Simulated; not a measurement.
# La4CuLiO8, PBE: a self-consistent calculation at fixed positions

Program: an electronic-structure code (development build), plane waves with its own PAW datasets. The cell is a slab in vacuum. It was generated, and needn't be a real material.

## Input

Lengths are in Å, energies in eV and positions fractional. Keys for the starting density, mixing and convergence are left out.

```yaml
crystal:
  lattice:
    - [5.354016, 0.0, 0.0]
    - [-0.352973, -5.001657, 0.0]
    - [0.0, 0.0, 17.360817]
  atoms:
    - { symbol: La, position: [0.656922, 0.996432, 0.016288] }
    - { symbol: La, position: [0.636774, 0.02107, 0.218035] }
    - { symbol: La, position: [0.158497, 0.501171, 0.014963] }
    - { symbol: La, position: [0.133885, 0.531352, 0.219783] }
    - { symbol: Cu, position: [0.152906, 0.028218, 0.116358] }
    - { symbol: Li, position: [0.654383, 0.519893, 0.11799] }
    - { symbol: O, position: [0.909139, 0.774305, 0.118985] }
    - { symbol: O, position: [0.384085, 0.257956, 0.117153] }
    - { symbol: O, position: [0.391001, 0.77097, 0.116177] }
    - { symbol: O, position: [0.923913, 0.270051, 0.11624] }
    - { symbol: O, position: [0.143311, 0.034547, 0.25129] }
    - { symbol: O, position: [0.622462, 0.040913, 0.351792] }
    - { symbol: O, position: [0.64325, 0.527095, 0.250705] }
    - { symbol: O, position: [0.135129, 0.552405, 0.35335] }
kpoints:
  mp_grid: { grid: [4, 4, 1], shift: [0.5, 0.5, 0.0] }
magnetization:
  spin_polarized: false
scf:
  occupations: { method: fermi_dirac }
  lower_state_search: "off"
hamiltonian:
  pseudopotentials: { kind: paw }
  xc: pbe
basis:
  ecutwfc: 420
```

## Result

- Free energy: -36368.2376 eV per cell, -2597.7313 eV per atom (its zero depends on the PAW datasets)
- Energy extrapolated to zero smearing: -36367.9090 eV per cell
- Valence electrons: 114
- k-points at the start of the run: 8
- Spin: not polarised

Electrons near each atom are the smooth valence density's integral over a sphere (radii in Å: La 1.40, Cu 1.40, Li 1.40, O 0.95). The spheres may overlap, only waves up to 11 Å⁻¹ are summed, and the values aren't ionic charges.

| Atom | Electrons |
|---|---|
| La 1 | 8.25 |
| La 2 | 8.28 |
| La 3 | 8.27 |
| La 4 | 8.31 |
| Cu 5 | 21.01 |
| Li 6 | 4.31 |
| O 7 | 5.77 |
| O 8 | 5.85 |
| O 9 | 5.73 |
| O 10 | 5.76 |
| O 11 | 5.49 |
| O 12 | 5.24 |
| O 13 | 5.49 |
| O 14 | 5.24 |

Long-wave Fourier components of the smooth valence density, as the integral over the cell of the density times exp(-iG·r), in electrons:

| h k l | d, Å | Re | Im |
|---|---|---|---|
| 0 0 1 | 17.361 | 51.4 | -75.0 |
| 0 0 2 | 8.680 | -9.20 | -43.7 |
| 0 0 3 | 5.787 | -7.85 | -18.6 |
| 1 0 0 | 5.341 | 9.28 | -13.9 |
| 1 0 1 | 5.105 | -1.99 | -16.0 |
| 1 0 -1 | 5.105 | 16.2 | -3.70 |
| 0 1 0 | 5.002 | 14.9 | -1.94 |
| 0 1 1 | 4.806 | 9.72 | -12.0 |
| 0 1 -1 | 4.806 | 12.2 | 7.96 |
| 1 0 2 | 4.549 | -11.7 | -11.0 |
| 1 0 -2 | 4.549 | 13.5 | 7.73 |
| 0 0 4 | 4.340 | -15.9 | -9.76 |
| 0 1 2 | 4.334 | -1.29 | -14.9 |
| 0 1 -2 | 4.334 | 4.26 | 14.0 |

This state isn't known to be the ground state.
